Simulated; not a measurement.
# SbBa2Pd2, a composed functional: a self-consistent calculation at fixed positions

Program: an electronic-structure code (development build), plane waves with its own PAW datasets. The cell is a known structure type with other elements put in, at an estimated volume. It was generated, and needn't be a real material.

## Input

Lengths are in Å, energies in eV and positions fractional. Keys for the starting density, mixing and convergence are left out.

```yaml
crystal:
  lattice:
    - [-2.22439893, 3.56072336, 4.58533808]
    - [4.44879687, 0.0, 0.0]
    - [2.22439893, 3.56072336, -4.58533808]
  atoms:
    - { symbol: Sb, position: [0.0, 0.0, 0.0] }
    - { symbol: Ba, position: [0.72021, 0.22021, 0.27979] }
    - { symbol: Ba, position: [0.27979, 0.77979, 0.72021] }
    - { symbol: Pd, position: [0.7016, 0.5, 0.7016] }
    - { symbol: Pd, position: [0.2984, 0.5, 0.2984] }
kpoints:
  mp_grid: { grid: [3, 5, 3], shift: [0.0, 0.5, 0.0] }
magnetization:
  spin_polarized: false
scf:
  occupations: { method: fermi_dirac, width: 0.0145 }
  lower_state_search: "off"
hamiltonian:
  pseudopotentials: { kind: paw }
  xc:
    exchange: { pbe: { weight: 1.0, kappa: 1.127, mu: 0.1978 } }
    correlation: { pbe: { weight: 1.0, beta: 0.0333 } }
basis:
  ecutwfc: 420
```

## Result

- Free energy: -32345.5697 eV per cell, -6469.1139 eV per atom (its zero depends on the PAW datasets)
- Energy extrapolated to zero smearing: -32345.5663 eV per cell
- Valence electrons: 71
- k-points at the start of the run: 16
- Spin: not polarised

Electrons near each atom are the smooth valence density's integral over a sphere (radii in Å: Sb 1.40, Ba 1.40, Pd 1.40). The spheres may overlap, only waves up to 11 Å⁻¹ are summed, and the values aren't ionic charges.

| Atom | Electrons |
|---|---|
| Sb 1 | 13.11 |
| Ba 2 | 7.41 |
| Ba 3 | 7.41 |
| Pd 4 | 17.21 |
| Pd 5 | 17.21 |

Long-wave Fourier components of the smooth valence density, as its integral over the cell times exp(-iG·r), in electrons:

| h k l | d, Å | Re | Im |
|---|---|---|---|
| 0 0 1 | 5.625 | 0.56 | 0.00 |
| 1 0 0 | 5.625 | 0.56 | 0.00 |
| 1 0 -1 | 4.585 | 30.4 | 0.00 |
| 1 -1 -1 | 4.003 | -15.2 | 0.00 |
| 0 1 0 | 4.003 | -15.2 | 0.00 |
| 0 1 1 | 3.773 | 9.05 | 0.00 |
| 1 -1 0 | 3.773 | 9.05 | 0.00 |
| 1 0 1 | 3.561 | -2.27 | 0.00 |
| 1 1 0 | 2.913 | 21.5 | 0.00 |
| 0 1 -1 | 2.913 | 21.5 | 0.00 |
| 1 -1 -2 | 2.913 | 21.5 | 0.00 |
| 2 -1 -1 | 2.913 | 21.5 | 0.00 |
| 0 0 2 | 2.812 | -15.5 | 0.00 |
| 2 0 0 | 2.812 | -15.5 | 0.00 |

This state isn't known to be the ground state.
